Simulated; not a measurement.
# Si4Ir4K3, r2SCAN: a self-consistent calculation at fixed positions

Program: an electronic-structure code (development build), plane waves with its own PAW datasets. The cell is a known structure type with other elements put in, at an estimated volume. It was generated, and needn't be a real material.

## Input

Lengths are in Å, energies in eV and positions fractional. Keys for the starting density, mixing and convergence are left out.

```yaml
crystal:
  lattice:
    - [-3.859868, 3.859868, 3.859868]
    - [3.859868, -3.859868, 3.859868]
    - [3.859868, 3.859868, -3.859868]
  atoms:
    - { symbol: Si, position: [0.6312, 0.6312, 0.6312] }
    - { symbol: Si, position: [0.3688, 0.0, 0.0] }
    - { symbol: Si, position: [0.0, 0.0, 0.3688] }
    - { symbol: Si, position: [0.0, 0.3688, 0.0] }
    - { symbol: Ir, position: [0.27562, 0.27562, 0.27562] }
    - { symbol: Ir, position: [0.72438, 0.0, 0.0] }
    - { symbol: Ir, position: [0.0, 0.0, 0.72438] }
    - { symbol: Ir, position: [0.0, 0.72438, 0.0] }
    - { symbol: K, position: [0.0, 0.5, 0.5] }
    - { symbol: K, position: [0.5, 0.0, 0.5] }
    - { symbol: K, position: [0.5, 0.5, 0.0] }
kpoints:
  mp_grid: { grid: [4, 4, 4], shift: [0.5, 0.5, 0.5] }
magnetization:
  spin_polarized: false
scf:
  occupations: { method: cold, width: 0.0109 }
  lower_state_search: "off"
hamiltonian:
  pseudopotentials: { kind: paw }
  xc: r2scan
basis:
  ecutwfc: 500
```

## Result

- Free energy: -54982.2627 eV per cell, -4998.3875 eV per atom (its zero depends on the PAW datasets)
- Energy extrapolated to zero smearing: -54982.2625 eV per cell
- Valence electrons: 111
- k-points at the start of the run: 6
- Spin: not polarised

Electrons near each atom are the smooth valence density's integral over a sphere (radii in Å: Si 1.40, Ir 1.40, K 1.40). The spheres may overlap, only waves up to 11 Å⁻¹ are summed, and the values aren't ionic charges.

| Atom | Electrons |
|---|---|
| Si 1 | 3.48 |
| Si 2 | 3.48 |
| Si 3 | 3.48 |
| Si 4 | 3.48 |
| Ir 5 | 16.03 |
| Ir 6 | 16.03 |
| Ir 7 | 16.03 |
| Ir 8 | 16.03 |
| K 9 | 7.94 |
| K 10 | 7.94 |
| K 11 | 7.94 |

Long-wave Fourier components of the smooth valence density, as its integral over the cell times exp(-iG·r), in electrons:

| h k l | d, Å | Re | Im |
|---|---|---|---|
| 1 0 -1 | 5.459 | 18.6 | 0.00 |
| 1 -1 0 | 5.459 | 18.6 | 0.00 |
| 0 0 1 | 5.459 | 18.6 | 0.00 |
| 0 1 0 | 5.459 | 18.6 | 0.00 |
| 0 1 -1 | 5.459 | 18.6 | 0.00 |
| 1 0 0 | 5.459 | 18.6 | 0.00 |
| 1 -1 -1 | 3.860 | 5.36 | 0.00 |
| 1 1 -1 | 3.860 | 5.36 | 0.00 |
| 1 -1 1 | 3.860 | 5.36 | 0.00 |
| 1 0 -2 | 3.152 | -8.64 | 21.1 |
| 1 -2 0 | 3.152 | -8.64 | 21.1 |
| 2 0 -1 | 3.152 | -8.64 | -21.1 |
| 2 -1 -1 | 3.152 | -8.64 | -21.1 |
| 0 1 1 | 3.152 | -8.64 | 21.1 |

This state isn't known to be the ground state.
